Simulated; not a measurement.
# O12Ba3Mo2Co2, r2SCAN +U: a self-consistent calculation at fixed positions

Program: an electronic-structure code (development build), plane waves with its own PAW datasets. The cell is a crystal's, with a point defect. It was generated, and needn't be a real material.

## Input

Lengths are in Å, energies in eV and positions fractional. Keys for the starting density, mixing and convergence are left out.

```yaml
crystal:
  lattice:
    - [-3.935417, 0.069037, 4.083972]
    - [3.861153, 0.024151, 4.009708]
    - [-0.044886, 8.204948, 0.093188]
  atoms:
    - { symbol: O, position: [0.239424, 0.759943, 0.493674], spin: 0.0 }
    - { symbol: O, position: [0.737601, 0.260865, 6.0e-05], spin: 0.0 }
    - { symbol: O, position: [0.998179, 0.001847, 0.261716], spin: 0.0 }
    - { symbol: O, position: [0.502436, 0.500009, 0.763134], spin: 0.0 }
    - { symbol: O, position: [0.266736, 0.741886, 0.002497], spin: 0.0 }
    - { symbol: O, position: [0.761932, 0.239759, 0.503512], spin: 0.0 }
    - { symbol: O, position: [0.00047, 0.002209, 0.736862], spin: 0.0 }
    - { symbol: O, position: [0.496653, 0.502972, 0.24209], spin: 0.0 }
    - { symbol: O, position: [0.265961, 0.260346, 0.001703], spin: 0.0 }
    - { symbol: O, position: [0.761569, 0.761379, 0.502726], spin: 0.0 }
    - { symbol: O, position: [0.237372, 0.242096, 0.501566], spin: 0.0 }
    - { symbol: O, position: [0.738475, 0.734434, 0.002701], spin: 0.0 }
    - { symbol: Ba, position: [0.994018, 0.496347, 0.251546], spin: 0.0 }
    - { symbol: Ba, position: [0.49335, 0.997164, 0.749425], spin: 0.0 }
    - { symbol: Ba, position: [0.005509, 0.496844, 0.745729], spin: 0.0 }
    - { symbol: Mo, position: [0.002936, 0.001831, 0.497817], spin: 2.0 }
    - { symbol: Mo, position: [0.49465, 0.495357, 0.998842], spin: 2.0 }
    - { symbol: Co, position: [0.002561, 0.999846, 0.001494], spin: 3.0 }
    - { symbol: Co, position: [0.500723, 0.496383, 0.495945], spin: 3.0 }
kpoints:
  mp_grid: { grid: [3, 3, 3], shift: [0.0, 0.5, 0.0] }
magnetization:
  spin_polarized: true
scf:
  occupations: { method: fermi_dirac }
hamiltonian:
  pseudopotentials: { kind: paw }
  xc: r2scan
  hubbard:
    projectors: all-electron-ortho-atomic
    sites:
      - { species: Co, l: d, u_eff: 6.04 }
      - { species: Mo, l: d, u_eff: 3.3 }
basis:
  ecutwfc: 500
```

## Result

- Free energy: -44913.7450 eV per cell, -2363.8813 eV per atom (its zero depends on the PAW datasets)
- Energy extrapolated to zero smearing: -44913.6564 eV per cell
- Valence electrons: 164
- k-points at the start of the run: 14
- Spin: collinear
- Total spin moment of the cell: about 7.7 μB

Electrons near each atom are the smooth valence density's integral over a sphere (radii in Å: O 0.95, Ba 1.40, Mo 1.40, Co 1.39). The spheres may overlap, only waves up to 11 Å⁻¹ are summed, and the values aren't ionic charges. The spin moments are the program's own, from other spheres that don't overlap.

| Atom | Electrons | Spin moment, μB |
|---|---|---|
| O 1 | 5.76 | 0.08 |
| O 2 | 5.76 | 0.12 |
| O 3 | 5.64 | 0.36 |
| O 4 | 5.76 | 0.04 |
| O 5 | 5.78 | 0.09 |
| O 6 | 5.78 | 0.08 |
| O 7 | 5.75 | 0.05 |
| O 8 | 5.56 | 0.65 |
| O 9 | 5.75 | 0.09 |
| O 10 | 5.71 | 0.13 |
| O 11 | 5.74 | 0.08 |
| O 12 | 5.69 | 0.22 |
| Ba 13 | 7.39 | -0.01 |
| Ba 14 | 7.40 | 0.00 |
| Ba 15 | 7.41 | 0.00 |
| Mo 16 | 13.72 | -0.04 |
| Mo 17 | 13.81 | -0.06 |
| Co 18 | 16.31 | 2.67 |
| Co 19 | 16.38 | 2.67 |

Long-wave Fourier components of the smooth valence density, as its integral over the cell times exp(-iG·r), in electrons:

| h k l | d, Å | Re | Im |
|---|---|---|---|
| 0 0 1 | 8.203 | -0.49 | 7.55 |
| 1 0 0 | 5.666 | 6.71 | -0.97 |
| 0 1 0 | 5.562 | -7.01 | -1.00 |
| 1 0 1 | 4.715 | 3.33 | -6.53 |
| 0 1 1 | 4.621 | 4.68 | 6.16 |
| 1 0 -1 | 4.611 | 3.10 | 5.57 |
| 0 1 -1 | 4.587 | 3.92 | -5.75 |
| 0 0 2 | 4.101 | 52.1 | 0.34 |
| 1 1 0 | 4.045 | 51.7 | -0.57 |
| 1 -1 0 | 3.898 | 51.3 | -0.31 |
| 1 1 1 | 3.661 | 0.21 | -5.06 |
| 1 1 -1 | 3.596 | 0.04 | 5.12 |
| 1 -1 1 | 3.535 | 0.16 | -4.81 |
| 1 -1 -1 | 3.506 | -0.01 | 4.30 |

This state isn't known to be the ground state.
